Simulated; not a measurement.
# MoF6CoSr2, a composed functional: a self-consistent calculation at fixed positions

Program: an electronic-structure code (development build), plane waves with its own PAW datasets. The cell is a known structure type with other elements put in, at an estimated volume. It was generated, and needn't be a real material.

## Input

Lengths are in Å, energies in eV and positions fractional. Keys for the starting density, mixing and convergence are left out.

```yaml
crystal:
  lattice:
    - [0.0, 4.065929, 4.065929]
    - [4.065929, 0.0, 4.065929]
    - [4.065929, 4.065929, 0.0]
  atoms:
    - { symbol: Mo, position: [0.0, 0.0, 0.0] }
    - { symbol: F, position: [0.75, 0.25, 0.25] }
    - { symbol: F, position: [0.25, 0.75, 0.25] }
    - { symbol: F, position: [0.25, 0.75, 0.75] }
    - { symbol: F, position: [0.75, 0.25, 0.75] }
    - { symbol: F, position: [0.25, 0.25, 0.75] }
    - { symbol: F, position: [0.75, 0.75, 0.25] }
    - { symbol: Co, position: [0.5, 0.5, 0.5] }
    - { symbol: Sr, position: [0.25, 0.25, 0.25] }
    - { symbol: Sr, position: [0.75, 0.75, 0.75] }
kpoints:
  mp_grid: { grid: [4, 4, 4], shift: [0.0, 0.0, 0.0] }
magnetization:
  spin_polarized: false
scf:
  occupations: { method: gaussian, width: 0.0143 }
  lower_state_search: "off"
hamiltonian:
  pseudopotentials: { kind: paw }
  xc:
    exchange: { pbe: { weight: 1.0, kappa: 0.642, mu: 0.1541 } }
    correlation: pbe
basis:
  ecutwfc: 420
```

## Result

- Free energy: -21824.1554 eV per cell, -2182.4155 eV per atom (its zero depends on the PAW datasets)
- Energy extrapolated to zero smearing: -21824.1521 eV per cell
- Valence electrons: 93
- k-points at the start of the run: 8
- Spin: not polarised

Electrons near each atom are the smooth valence density's integral over a sphere (radii in Å: Mo 1.40, F 0.96, Co 1.39, Sr 1.40). The spheres may overlap, only waves up to 11 Å⁻¹ are summed, and the values aren't ionic charges.

| Atom | Electrons |
|---|---|
| Mo 1 | 13.36 |
| F 2 | 6.74 |
| F 3 | 6.74 |
| F 4 | 6.74 |
| F 5 | 6.74 |
| F 6 | 6.74 |
| F 7 | 6.74 |
| Co 8 | 16.94 |
| Sr 9 | 7.99 |
| Sr 10 | 7.99 |

Long-wave Fourier components of the smooth valence density, as its integral over the cell times exp(-iG·r), in electrons:

| h k l | d, Å | Re | Im |
|---|---|---|---|
| 0 0 1 | 4.695 | -4.08 | 0.00 |
| 0 1 0 | 4.695 | -4.08 | 0.00 |
| 1 0 0 | 4.695 | -4.08 | 0.00 |
| 1 1 1 | 4.695 | -4.08 | 0.00 |
| 0 1 1 | 4.066 | 24.2 | 0.00 |
| 1 0 1 | 4.066 | 24.2 | 0.00 |
| 1 1 0 | 4.066 | 24.2 | 0.00 |
| 0 1 -1 | 2.875 | 18.0 | 0.00 |
| 1 0 -1 | 2.875 | 18.0 | 0.00 |
| 1 1 2 | 2.875 | 18.0 | 0.00 |
| 1 2 1 | 2.875 | 18.0 | 0.00 |
| 1 -1 0 | 2.875 | 18.0 | 0.00 |
| 2 1 1 | 2.875 | 18.0 | 0.00 |
| 0 1 2 | 2.452 | -5.15 | 0.00 |

This state isn't known to be the ground state.
